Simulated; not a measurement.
# Cu2K2Te2P, r2SCAN: a self-consistent calculation at fixed positions

Program: an electronic-structure code (development build), plane waves with its own PAW datasets. The cell is a crystal's, with a point defect. It was generated, and needn't be a real material.

## Input

Lengths are in Å, energies in eV and positions fractional. Keys for the starting density, mixing and convergence are left out.

```yaml
crystal:
  lattice:
    - [2.29542, 3.971093, 0.010244]
    - [-2.289416, 3.967626, 0.006342]
    - [0.008707, 0.021363, 10.2238]
  atoms:
    - { symbol: Cu, position: [0.330049, 0.314794, 0.753789] }
    - { symbol: Cu, position: [0.67659, 0.67984, 0.239474] }
    - { symbol: K, position: [0.018797, 0.015172, 0.006391] }
    - { symbol: K, position: [0.991066, 0.987883, 0.501362] }
    - { symbol: Te, position: [0.358271, 0.330054, 0.248157] }
    - { symbol: Te, position: [0.645729, 0.689661, 0.748506] }
    - { symbol: P, position: [0.65821, 0.618869, 0.507182] }
kpoints:
  mp_grid: { grid: [5, 5, 2], shift: [0.5, 0.5, 0.0] }
magnetization:
  spin_polarized: false
scf:
  occupations: { method: methfessel_paxton, width: 0.2642 }
  lower_state_search: "off"
hamiltonian:
  pseudopotentials: { kind: paw }
  xc: r2scan
basis:
  ecutwfc: 500
```

## Result

- Free energy: -31096.2754 eV per cell, -4442.3251 eV per atom (its zero depends on the PAW datasets)
- Energy extrapolated to zero smearing: -31096.2644 eV per cell
- Valence electrons: 93
- k-points at the start of the run: 26
- Spin: not polarised

Electrons near each atom are the smooth valence density's integral over a sphere (radii in Å: Cu 1.40, K 1.40, Te 1.40, P 1.39). The spheres may overlap, only waves up to 11 Å⁻¹ are summed, and the values aren't ionic charges.

| Atom | Electrons |
|---|---|
| Cu 1 | 18.32 |
| Cu 2 | 18.33 |
| K 3 | 7.82 |
| K 4 | 8.09 |
| Te 5 | 14.16 |
| Te 6 | 14.20 |
| P 7 | 4.45 |

Long-wave Fourier components of the smooth valence density, as its integral over the cell times exp(-iG·r), in electrons:

| h k l | d, Å | Re | Im |
|---|---|---|---|
| 0 0 1 | 10.224 | -3.02 | -0.12 |
| 0 0 2 | 5.112 | -42.4 | -3.02 |
| 1 0 0 | 3.973 | -18.5 | 2.35 |
| 1 1 0 | 3.969 | -18.5 | -2.29 |
| 0 1 0 | 3.968 | -12.8 | 2.05 |
| 1 0 1 | 3.708 | 11.2 | -3.38 |
| 1 1 1 | 3.705 | -5.63 | -1.35 |
| 0 1 1 | 3.700 | 10.0 | -0.94 |
| 1 0 -1 | 3.699 | -9.85 | -2.20 |
| 0 1 -1 | 3.698 | -7.54 | -3.88 |
| 1 1 -1 | 3.695 | 4.55 | 1.74 |
| 0 0 3 | 3.408 | -6.99 | -0.54 |
| 1 0 2 | 3.142 | 37.6 | 1.37 |
| 1 1 2 | 3.142 | 34.6 | -2.68 |

This state isn't known to be the ground state.
